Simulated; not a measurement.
# Cr4Si2O7S, a composed functional: a self-consistent calculation at fixed positions

Program: an electronic-structure code (development build), plane waves with its own PAW datasets. The cell is a crystal's, with a point defect. It was generated, and needn't be a real material.

## Input

Lengths are in Å, energies in eV and positions fractional. Keys for the starting density, mixing and convergence are left out.

```yaml
crystal:
  lattice:
    - [-3.045297, -0.035281, 4.958476]
    - [2.986153, 0.07647, 4.9233]
    - [3.125161, 5.822058, 0.006402]
  atoms:
    - { symbol: Cr, position: [0.486927, 0.478324, 0.256102] }
    - { symbol: Cr, position: [0.763039, 0.741412, 0.236383] }
    - { symbol: Cr, position: [0.53613, 0.50182, 0.760561] }
    - { symbol: Cr, position: [0.198822, 0.263085, 0.756248] }
    - { symbol: Si, position: [0.133725, 0.107653, 0.269103] }
    - { symbol: Si, position: [0.888473, 0.874349, 0.758231] }
    - { symbol: O, position: [0.344405, 0.14282, 0.099402] }
    - { symbol: O, position: [0.171654, 0.292061, 0.409619] }
    - { symbol: O, position: [0.272252, 0.776111, 0.392957] }
    - { symbol: O, position: [0.775612, 0.282409, 0.082366] }
    - { symbol: O, position: [0.672239, 0.863117, 0.891058] }
    - { symbol: S, position: [0.884749, 0.693989, 0.596592] }
    - { symbol: O, position: [0.708288, 0.281602, 0.569923] }
    - { symbol: O, position: [0.206219, 0.751604, 0.893172] }
kpoints:
  mp_grid: { grid: [4, 4, 3], shift: [0.5, 0.5, 0.5] }
magnetization:
  spin_polarized: false
scf:
  occupations: { method: fermi_dirac }
  lower_state_search: "off"
hamiltonian:
  pseudopotentials: { kind: paw }
  xc: { exchange: r2scan, correlation: pbesol }
total_charge: -1
basis:
  ecutwfc: 500
```

## Result

- Free energy: -19710.6918 eV per cell, -1407.9066 eV per atom (its zero depends on the PAW datasets)
- Energy extrapolated to zero smearing: -19710.4328 eV per cell
- Valence electrons: 113
- k-points at the start of the run: 24
- Spin: not polarised

Electrons near each atom are the smooth valence density's integral over a sphere (radii in Å: Cr 1.40, Si 1.40, O 0.95, S 1.32). The spheres may overlap, only waves up to 11 Å⁻¹ are summed, and the values aren't ionic charges.

| Atom | Electrons |
|---|---|
| Cr 1 | 13.47 |
| Cr 2 | 13.38 |
| Cr 3 | 13.34 |
| Cr 4 | 13.57 |
| Si 5 | 6.37 |
| Si 6 | 6.68 |
| O 7 | 5.73 |
| O 8 | 5.85 |
| O 9 | 5.93 |
| O 10 | 5.83 |
| O 11 | 5.80 |
| S 12 | 6.43 |
| O 13 | 5.79 |
| O 14 | 5.93 |

Long-wave Fourier components of the smooth valence density, as its integral over the cell times exp(-iG·r), in electrons:

| h k l | d, Å | Re | Im |
|---|---|---|---|
| 0 0 1 | 5.763 | 1.65 | -0.30 |
| 1 1 0 | 4.941 | 0.88 | -2.78 |
| 1 0 -1 | 4.770 | -12.2 | -1.62 |
| 0 1 1 | 4.742 | 14.7 | 0.94 |
| 1 0 0 | 4.672 | -14.7 | 0.44 |
| 0 1 0 | 4.616 | -18.7 | -2.26 |
| 1 1 1 | 3.767 | -3.72 | 1.05 |
| 1 1 -1 | 3.735 | -1.34 | -0.31 |
| 0 1 2 | 3.128 | 4.73 | -2.86 |
| 1 0 -2 | 3.126 | -2.46 | 0.47 |
| 1 0 1 | 3.044 | 2.37 | 5.86 |
| 0 1 -1 | 3.020 | -2.37 | 2.65 |
| 1 -1 -1 | 3.014 | 4.01 | 1.13 |
| 0 0 2 | 2.881 | -26.1 | 4.61 |

This state isn't known to be the ground state.
